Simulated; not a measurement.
# W2Fe2O8, PBE +U: a self-consistent calculation at fixed positions

Program: an electronic-structure code (development build), plane waves with its own PAW datasets. The cell matches entry 1568792 of the Crystallography Open Database, at 0.990 times its volume per atom.

## Input

Lengths are in Å, energies in eV and positions fractional. Keys for the starting density, mixing and convergence are left out.

```yaml
crystal:
  lattice:
    - [4.91639589, 0.0, 0.0]
    - [0.0, 5.70509298, 0.0]
    - [-0.00738488, 0.0, 4.93687622]
  atoms:
    - { symbol: W, position: [0.0, 0.17719, 0.25], spin: 1.0 }
    - { symbol: W, position: [0.0, 0.82281, 0.75], spin: -1.0 }
    - { symbol: Fe, position: [0.5, 0.32171, 0.75], spin: 4.0 }
    - { symbol: Fe, position: [0.5, 0.67829, 0.25], spin: -4.0 }
    - { symbol: O, position: [0.1518, 0.1974, 0.8882] }
    - { symbol: O, position: [0.8482, 0.1974, 0.6118] }
    - { symbol: O, position: [0.8482, 0.8026, 0.1118] }
    - { symbol: O, position: [0.1518, 0.8026, 0.3882] }
    - { symbol: O, position: [0.22834, 0.28754, 0.29937] }
    - { symbol: O, position: [0.77166, 0.28754, 0.20063] }
    - { symbol: O, position: [0.77166, 0.71246, 0.70063] }
    - { symbol: O, position: [0.22834, 0.71246, 0.79937] }
kpoints:
  mp_grid: { grid: [4, 3, 4], shift: [0.0, 0.5, 0.5] }
magnetization:
  spin_polarized: true
scf:
  occupations: { method: fermi_dirac }
hamiltonian:
  pseudopotentials: { kind: paw }
  xc: pbe
  hubbard:
    projectors: all-electron-ortho-atomic
    sites:
      - { species: Fe, l: d, u_eff: 5.35 }
      - { species: W, l: d, u_eff: 1.34 }
basis:
  ecutwfc: 420
```

## Result

- Free energy: -34212.8845 eV per cell, -2851.0737 eV per atom (its zero depends on the PAW datasets)
- Energy extrapolated to zero smearing: -34212.8839 eV per cell
- Valence electrons: 108
- k-points at the start of the run: 16
- Spin: collinear
- Total spin moment of the cell: about 0.0 μB

Electrons near each atom are the smooth valence density's integral over a sphere (radii in Å: W 1.40, Fe 1.40, O 0.95). The spheres may overlap, only waves up to 11 Å⁻¹ are summed, and the values aren't ionic charges. The spin moments are the program's own, from other spheres that don't overlap.

| Atom | Electrons | Spin moment, μB |
|---|---|---|
| W 1 | 18.36 | 0.00 |
| W 2 | 18.36 | 0.00 |
| Fe 3 | 15.16 | 3.27 |
| Fe 4 | 15.16 | -3.27 |
| O 5 | 5.80 | 0.04 |
| O 6 | 5.80 | 0.04 |
| O 7 | 5.80 | -0.04 |
| O 8 | 5.80 | -0.04 |
| O 9 | 6.96 | 0.00 |
| O 10 | 6.96 | 0.00 |
| O 11 | 6.96 | 0.00 |
| O 12 | 6.96 | 0.00 |

Long-wave Fourier components of the smooth valence density, as the integral over the cell of the density times exp(-iG·r), in electrons:

| h k l | d, Å | Re | Im |
|---|---|---|---|
| 0 1 0 | 5.705 | -0.19 | 0.00 |
| 1 0 0 | 4.916 | 9.33 | 0.00 |
| 0 1 1 | 3.733 | 0.47 | 0.00 |
| 0 1 -1 | 3.733 | -0.47 | 0.00 |
| 1 1 0 | 3.724 | 21.8 | 0.00 |
| 1 -1 0 | 3.724 | 21.8 | 0.00 |
| 1 1 -1 | 2.975 | 23.6 | 0.00 |
| 1 -1 -1 | 2.975 | -23.6 | 0.00 |
| 1 1 1 | 2.972 | -34.5 | 0.00 |
| 1 -1 1 | 2.972 | 34.5 | 0.00 |
| 0 2 0 | 2.853 | -51.5 | 0.00 |
| 0 2 1 | 2.470 | -12.0 | 0.00 |
| 0 2 -1 | 2.470 | 12.0 | 0.00 |
| 0 0 2 | 2.468 | -41.8 | 0.00 |

This state isn't known to be the ground state.
